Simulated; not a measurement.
# EuAg4In8, r2SCAN: a self-consistent calculation at fixed positions

Program: an electronic-structure code (development build), plane waves with its own PAW datasets. The cell is a slab in vacuum. It was generated, and needn't be a real material.

## Input

Lengths are in Å, energies in eV and positions fractional. Keys for the starting density, mixing and convergence are left out.

```yaml
crystal:
  lattice:
    - [7.338586, 0.0, 0.0]
    - [-1.080995, -7.260943, 0.0]
    - [0.0, 0.0, 13.7729]
  atoms:
    - { symbol: Eu, position: [0.142539, 0.855904, 0.211232] }
    - { symbol: Ag, position: [0.018658, 0.486055, 0.030176] }
    - { symbol: Ag, position: [0.654753, 0.856755, 0.201077] }
    - { symbol: Ag, position: [0.139306, 0.356514, 0.202803] }
    - { symbol: Ag, position: [0.530301, 0.988795, 0.030317] }
    - { symbol: In, position: [0.884011, 0.103825, 0.323724] }
    - { symbol: In, position: [0.502421, 0.208335, 0.205449] }
    - { symbol: In, position: [0.410081, 0.58742, 0.08026] }
    - { symbol: In, position: [0.800064, 0.508973, 0.20569] }
    - { symbol: In, position: [0.435857, 0.558908, 0.31017] }
    - { symbol: In, position: [0.80475, 0.772207, 0.027465] }
    - { symbol: In, position: [0.846888, 0.139558, 0.095474] }
    - { symbol: In, position: [0.238283, 0.194456, 0.031938] }
kpoints:
  mp_grid: { grid: [3, 3, 1], shift: [0.0, 0.0, 0.0] }
magnetization:
  spin_polarized: false
scf:
  occupations: { method: gaussian, width: 0.0488 }
  lower_state_search: standard
hamiltonian:
  pseudopotentials: { kind: paw }
  xc: r2scan
basis:
  ecutwfc: 500
```

## Result

- Free energy: -84079.9402 eV per cell, -6467.6877 eV per atom (its zero depends on the PAW datasets)
- Energy extrapolated to zero smearing: -84079.9317 eV per cell
- Valence electrons: 197
- k-points at the start of the run: 5
- Spin: not polarised

Electrons near each atom are the smooth valence density's integral over a sphere (radii in Å: Eu 1.40, Ag 1.40, In 1.40). The spheres may overlap, only waves up to 11 Å⁻¹ are summed, and the values aren't ionic charges.

| Atom | Electrons |
|---|---|
| Eu 1 | 14.68 |
| Ag 2 | 18.07 |
| Ag 3 | 18.20 |
| Ag 4 | 18.16 |
| Ag 5 | 18.14 |
| In 6 | 11.36 |
| In 7 | 11.49 |
| In 8 | 11.43 |
| In 9 | 11.49 |
| In 10 | 11.39 |
| In 11 | 11.50 |
| In 12 | 11.63 |
| In 13 | 11.46 |

Long-wave Fourier components of the smooth valence density, as its integral over the cell times exp(-iG·r), in electrons:

| h k l | d, Å | Re | Im |
|---|---|---|---|
| 0 0 1 | 13.773 | 94.4 | -123 |
| 0 1 0 | 7.261 | 2.16 | -4.29 |
| 1 0 0 | 7.259 | 2.43 | 7.72 |
| 0 0 2 | 6.886 | -12.5 | -63.6 |
| 0 1 1 | 6.423 | -0.73 | 0.59 |
| 0 1 -1 | 6.423 | 6.29 | -0.68 |
| 1 0 1 | 6.421 | 7.32 | 1.59 |
| 1 0 -1 | 6.421 | -3.01 | 2.35 |
| 1 -1 0 | 5.559 | -0.27 | 38.8 |
| 1 -1 1 | 5.155 | 12.0 | 5.65 |
| 1 -1 -1 | 5.155 | -37.8 | 19.1 |
| 0 1 2 | 4.997 | 3.15 | -0.32 |
| 0 1 -2 | 4.997 | 4.49 | 1.18 |
| 1 0 2 | 4.996 | 2.92 | -1.03 |

This state isn't known to be the ground state.
